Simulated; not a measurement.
# Cu4Se6Sn2, PBE: a self-consistent calculation at fixed positions

Program: an electronic-structure code (development build), plane waves with its own PAW datasets. The cell is a known structure type with other elements put in, at an estimated volume. It was generated, and needn't be a real material.

## Input

Lengths are in Å, energies in eV and positions fractional. Keys for the starting density, mixing and convergence are left out.

```yaml
crystal:
  lattice:
    - [6.983436, 0.0, 0.0]
    - [3.491718, -6.055005, 0.0]
    - [2.322662, 0.0, -6.599226]
  atoms:
    - { symbol: Cu, position: [0.243, 0.4874, 0.5016] }
    - { symbol: Cu, position: [0.7304, 0.5126, 0.0016] }
    - { symbol: Cu, position: [0.3872, 0.175, 0.0181] }
    - { symbol: Cu, position: [0.5622, 0.825, 0.5181] }
    - { symbol: Se, position: [0.7767, 0.1556, 0.8877] }
    - { symbol: Se, position: [0.9323, 0.8444, 0.3877] }
    - { symbol: Se, position: [0.5968, 0.5242, 0.3821] }
    - { symbol: Se, position: [0.121, 0.4758, 0.8821] }
    - { symbol: Se, position: [0.4684, 0.819, 0.8815] }
    - { symbol: Se, position: [0.2874, 0.181, 0.3815] }
    - { symbol: Sn, position: [0.0898, 0.8204, 0.0] }
    - { symbol: Sn, position: [0.9102, 0.1796, 0.5] }
kpoints:
  mp_grid: { grid: [3, 3, 3], shift: [0.0, 0.0, 0.5] }
magnetization:
  spin_polarized: false
scf:
  occupations: { method: cold, width: 0.029 }
  lower_state_search: "off"
hamiltonian:
  pseudopotentials: { kind: paw }
  xc: pbe
basis:
  ecutwfc: 420
```

## Result

- Free energy: -71366.2365 eV per cell, -5947.1864 eV per atom (its zero depends on the PAW datasets)
- Energy extrapolated to zero smearing: -71366.2365 eV per cell
- Valence electrons: 200
- k-points at the start of the run: 10
- Spin: not polarised

Electrons near each atom are the smooth valence density's integral over a sphere (radii in Å: Cu 1.40, Se 1.40, Sn 1.40). The spheres may overlap, only waves up to 11 Å⁻¹ are summed, and the values aren't ionic charges.

| Atom | Electrons |
|---|---|
| Cu 1 | 18.59 |
| Cu 2 | 18.59 |
| Cu 3 | 18.60 |
| Cu 4 | 18.60 |
| Se 5 | 15.14 |
| Se 6 | 15.14 |
| Se 7 | 15.15 |
| Se 8 | 15.15 |
| Se 9 | 15.21 |
| Se 10 | 15.21 |
| Sn 11 | 12.36 |
| Sn 12 | 12.36 |

Long-wave Fourier components of the smooth valence density, as its integral over the cell times exp(-iG·r), in electrons:

| h k l | d, Å | Re | Im |
|---|---|---|---|
| 0 1 0 | 6.055 | -9.41 | 0.00 |
| 1 0 0 | 5.787 | -14.6 | -3.34 |
| 1 1 0 | 5.787 | -14.6 | -3.34 |
| 1 0 1 | 5.160 | -1.94 | 6.14 |
| 1 1 1 | 5.160 | 1.94 | -6.14 |
| 0 1 1 | 4.462 | -2.73 | -9.84 |
| 0 1 -1 | 4.462 | 2.73 | -9.84 |
| 1 0 -1 | 3.832 | 2.38 | 5.68 |
| 1 1 -1 | 3.832 | -2.38 | -5.68 |
| 1 2 0 | 3.442 | 11.0 | 8.97 |
| 1 -1 0 | 3.442 | 11.0 | 8.97 |
| 1 0 2 | 3.312 | -12.7 | 0.30 |
| 1 1 2 | 3.312 | -12.7 | 0.30 |
| 0 0 2 | 3.300 | 84.9 | 61.3 |

This state isn't known to be the ground state.
